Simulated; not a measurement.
# RbF2H, a composed functional: a self-consistent calculation at fixed positions

Program: an electronic-structure code (development build), plane waves with its own PAW datasets. The cell is a known structure type with other elements put in, at an estimated volume, with no exact symmetry. It was generated, and needn't be a real material.

## Input

Lengths are in Å, energies in eV and positions fractional. Keys for the starting density, mixing and convergence are left out.

```yaml
crystal:
  lattice:
    - [0.00423896, -2.16872853, 3.38774847]
    - [1.3786131, -1.64762435, -3.37332323]
    - [5.95186422, -0.01308289, -0.0008486]
  atoms:
    - { symbol: Rb, position: [0.973931, 0.957674, 0.97563] }
    - { symbol: F, position: [0.609222, 0.161648, 0.277738] }
    - { symbol: F, position: [0.374583, 0.820651, 0.760048] }
    - { symbol: H, position: [0.51749, 0.962511, 0.506627] }
kpoints:
  mp_grid: { grid: [5, 6, 4], shift: [0.5, 0.0, 0.5] }
magnetization:
  spin_polarized: false
scf:
  occupations: { method: fermi_dirac }
  lower_state_search: "off"
hamiltonian:
  pseudopotentials: { kind: paw }
  xc:
    exchange: { pbe: { weight: 1.0, kappa: 0.524, mu: 0.2273 } }
    correlation: lda
basis:
  ecutwfc: 420
```

## Result

- Free energy: -4959.0100 eV per cell, -1239.7525 eV per atom (its zero depends on the PAW datasets)
- Energy extrapolated to zero smearing: -4959.0100 eV per cell
- Valence electrons: 24
- k-points at the start of the run: 60
- Spin: not polarised

Electrons near each atom are the smooth valence density's integral over a sphere (radii in Å: Rb 1.40, F 0.96, H 0.66). The spheres may overlap, only waves up to 11 Å⁻¹ are summed, and the values aren't ionic charges.

| Atom | Electrons |
|---|---|
| Rb 1 | 7.51 |
| F 2 | 6.68 |
| F 3 | 6.70 |
| H 4 | 0.55 |

Long-wave Fourier components of the smooth valence density, as the integral over the cell of the density times exp(-iG·r), in electrons:

| h k l | d, Å | Re | Im |
|---|---|---|---|
| 0 0 1 | 5.462 | 5.30 | 1.16 |
| 1 0 0 | 3.434 | -4.36 | 0.38 |
| 0 1 1 | 3.419 | -6.62 | 2.58 |
| 1 -1 0 | 3.379 | -6.72 | -0.26 |
| 1 0 1 | 3.226 | 13.0 | 0.79 |
| 0 1 0 | 3.204 | 10.3 | 1.62 |
| 1 -1 -1 | 3.196 | 9.17 | -0.72 |
| 0 0 2 | 2.731 | -6.27 | 3.54 |
| 1 0 -1 | 2.667 | -2.47 | -1.06 |
| 0 1 2 | 2.666 | -0.46 | 2.64 |
| 1 -1 1 | 2.633 | 1.05 | 0.40 |
| 1 0 2 | 2.394 | 8.46 | 0.22 |
| 1 -1 -2 | 2.388 | 10.7 | 0.89 |
| 0 1 -1 | 2.381 | 10.5 | 1.65 |

This state isn't known to be the ground state.
